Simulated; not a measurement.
# Co2O2, PBEsol +U: a self-consistent calculation at fixed positions

Program: an electronic-structure code (development build), plane waves with its own PAW datasets. The cell is a known structure type with other elements put in, at an estimated volume. It was generated, and needn't be a real material.

## Input

Lengths are in Å, energies in eV and positions fractional. Keys for the starting density, mixing and convergence are left out.

```yaml
crystal:
  lattice:
    - [4.23234046, 2.11617023, 2.11617023]
    - [2.11617023, 4.23234046, 2.11617023]
    - [2.11617023, 2.11617023, 4.23234046]
  atoms:
    - { symbol: Co, position: [0.0, 0.0, 0.0], spin: 3.0 }
    - { symbol: Co, position: [0.5, 0.5, 0.5], spin: -3.0 }
    - { symbol: O, position: [0.25, 0.25, 0.25] }
    - { symbol: O, position: [0.75, 0.75, 0.75] }
kpoints:
  mp_grid: { grid: [7, 7, 7], shift: [0.0, 0.0, 0.0] }
magnetization:
  spin_polarized: true
scf:
  occupations: { method: fermi_dirac }
hamiltonian:
  pseudopotentials: { kind: paw }
  xc: pbesol
  hubbard:
    projectors: all-electron-ortho-atomic
    sites: [{ species: Co, l: d, u_eff: 6.3 }]
basis:
  ecutwfc: 420
```

## Result

- Free energy: -11302.0870 eV per cell, -2825.5218 eV per atom (its zero depends on the PAW datasets)
- Energy extrapolated to zero smearing: -11302.0870 eV per cell
- Valence electrons: 46
- k-points at the start of the run: 44
- Spin: collinear
- Total spin moment of the cell: about 0.0 μB

Electrons near each atom are the smooth valence density's integral over a sphere (radii in Å: Co 1.39, O 0.95). The spheres may overlap, only waves up to 11 Å⁻¹ are summed, and the values aren't ionic charges. The spin moments are the program's own, from other spheres that don't overlap.

| Atom | Electrons | Spin moment, μB |
|---|---|---|
| Co 1 | 16.48 | 2.59 |
| Co 2 | 16.48 | -2.59 |
| O 3 | 5.72 | 0.00 |
| O 4 | 5.72 | 0.00 |

Long-wave Fourier components of the smooth valence density, as its integral over the cell times exp(-iG·r), in electrons:

| h k l | d, Å | Re | Im |
|---|---|---|---|
| 0 1 1 | 2.443 | 14.5 | 0.00 |
| 1 0 1 | 2.443 | 14.5 | 0.00 |
| 1 1 0 | 2.443 | 14.5 | 0.00 |
| 2 2 2 | 2.443 | 14.7 | 0.00 |
| 1 1 2 | 2.116 | 26.5 | 0.00 |
| 2 1 1 | 2.116 | 26.5 | 0.00 |
| 1 2 1 | 2.116 | 26.5 | 0.00 |
| 3 2 3 | 1.496 | 18.0 | 0.00 |
| 0 1 -1 | 1.496 | 17.6 | 0.00 |
| 1 0 -1 | 1.496 | 17.6 | 0.00 |
| 2 3 3 | 1.496 | 18.0 | 0.00 |
| 1 -1 0 | 1.496 | 17.6 | 0.00 |
| 3 3 2 | 1.496 | 18.0 | 0.00 |
| 1 2 3 | 1.276 | 9.06 | 0.00 |

This state isn't known to be the ground state.
